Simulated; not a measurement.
# O6B2Tl6, RPBE: a self-consistent calculation at fixed positions

Program: an electronic-structure code (development build), plane waves with its own PAW datasets. The cell is strained, with displaced atoms. It was generated, and needn't be a real material.

## Input

Lengths are in Å, energies in eV and positions fractional. Keys for the starting density, mixing and convergence are left out.

```yaml
crystal:
  lattice:
    - [9.189702, 0.041598, 0.000763]
    - [-4.558826, 7.95036, -0.005513]
    - [0.000311, -0.002411, 3.724418]
  atoms:
    - { symbol: O, position: [0.550282, 0.152655, 0.260529] }
    - { symbol: O, position: [0.407588, 0.562588, 0.758947] }
    - { symbol: O, position: [0.837431, 0.399458, 0.251893] }
    - { symbol: O, position: [0.43885, 0.837136, 0.746624] }
    - { symbol: O, position: [0.58861, 0.401781, 0.262301] }
    - { symbol: O, position: [0.161574, 0.595721, 0.758956] }
    - { symbol: B, position: [0.670055, 0.336396, 0.249461] }
    - { symbol: B, position: [0.346344, 0.668993, 0.784924] }
    - { symbol: Tl, position: [0.282342, 0.355707, 0.272874] }
    - { symbol: Tl, position: [0.956114, 0.338074, 0.754257] }
    - { symbol: Tl, position: [0.662369, 0.941796, 0.291896] }
    - { symbol: Tl, position: [0.707367, 0.646031, 0.7174] }
    - { symbol: Tl, position: [0.066025, 0.696673, 0.200063] }
    - { symbol: Tl, position: [0.34592, 0.053459, 0.779286] }
kpoints:
  mp_grid: { grid: [3, 3, 5], shift: [0.5, 0.0, 0.5] }
magnetization:
  spin_polarized: false
scf:
  occupations: { method: fermi_dirac }
  lower_state_search: "off"
hamiltonian:
  pseudopotentials: { kind: paw }
  xc: rpbe
basis:
  ecutwfc: 420
```

## Result

- Free energy: -72484.8519 eV per cell, -5177.4894 eV per atom (its zero depends on the PAW datasets)
- Energy extrapolated to zero smearing: -72484.8517 eV per cell
- Valence electrons: 120
- k-points at the start of the run: 23
- Spin: not polarised

Electrons near each atom are the smooth valence density's integral over a sphere (radii in Å: O 0.95, B 1.15, Tl 1.40). The spheres may overlap, only waves up to 11 Å⁻¹ are summed, and the values aren't ionic charges.

| Atom | Electrons |
|---|---|
| O 1 | 5.72 |
| O 2 | 5.86 |
| O 3 | 5.88 |
| O 4 | 5.84 |
| O 5 | 6.04 |
| O 6 | 5.81 |
| B 7 | 6.17 |
| B 8 | 5.18 |
| Tl 9 | 11.20 |
| Tl 10 | 11.36 |
| Tl 11 | 11.18 |
| Tl 12 | 11.19 |
| Tl 13 | 11.28 |
| Tl 14 | 11.20 |

Long-wave Fourier components of the smooth valence density, as the integral over the cell of the density times exp(-iG·r), in electrons:

| h k l | d, Å | Re | Im |
|---|---|---|---|
| 1 0 0 | 7.993 | -13.6 | -1.68 |
| 0 1 0 | 7.971 | -18.0 | 0.37 |
| 1 -1 0 | 7.930 | -17.4 | -0.04 |
| 1 1 0 | 4.618 | -16.6 | 1.03 |
| 2 -1 0 | 4.595 | -13.9 | 1.69 |
| 1 -2 0 | 4.582 | -5.90 | -2.25 |
| 2 0 0 | 3.996 | -3.40 | -1.81 |
| 0 2 0 | 3.986 | 0.85 | 4.03 |
| 2 -2 0 | 3.965 | -1.64 | 3.26 |
| 0 0 1 | 3.724 | -0.74 | 0.38 |
| 1 0 -1 | 3.377 | -8.37 | -5.12 |
| 0 1 -1 | 3.376 | 13.8 | 3.49 |
| 1 0 1 | 3.375 | 15.7 | -5.18 |
| 0 1 1 | 3.373 | -14.4 | -0.61 |

This state isn't known to be the ground state.
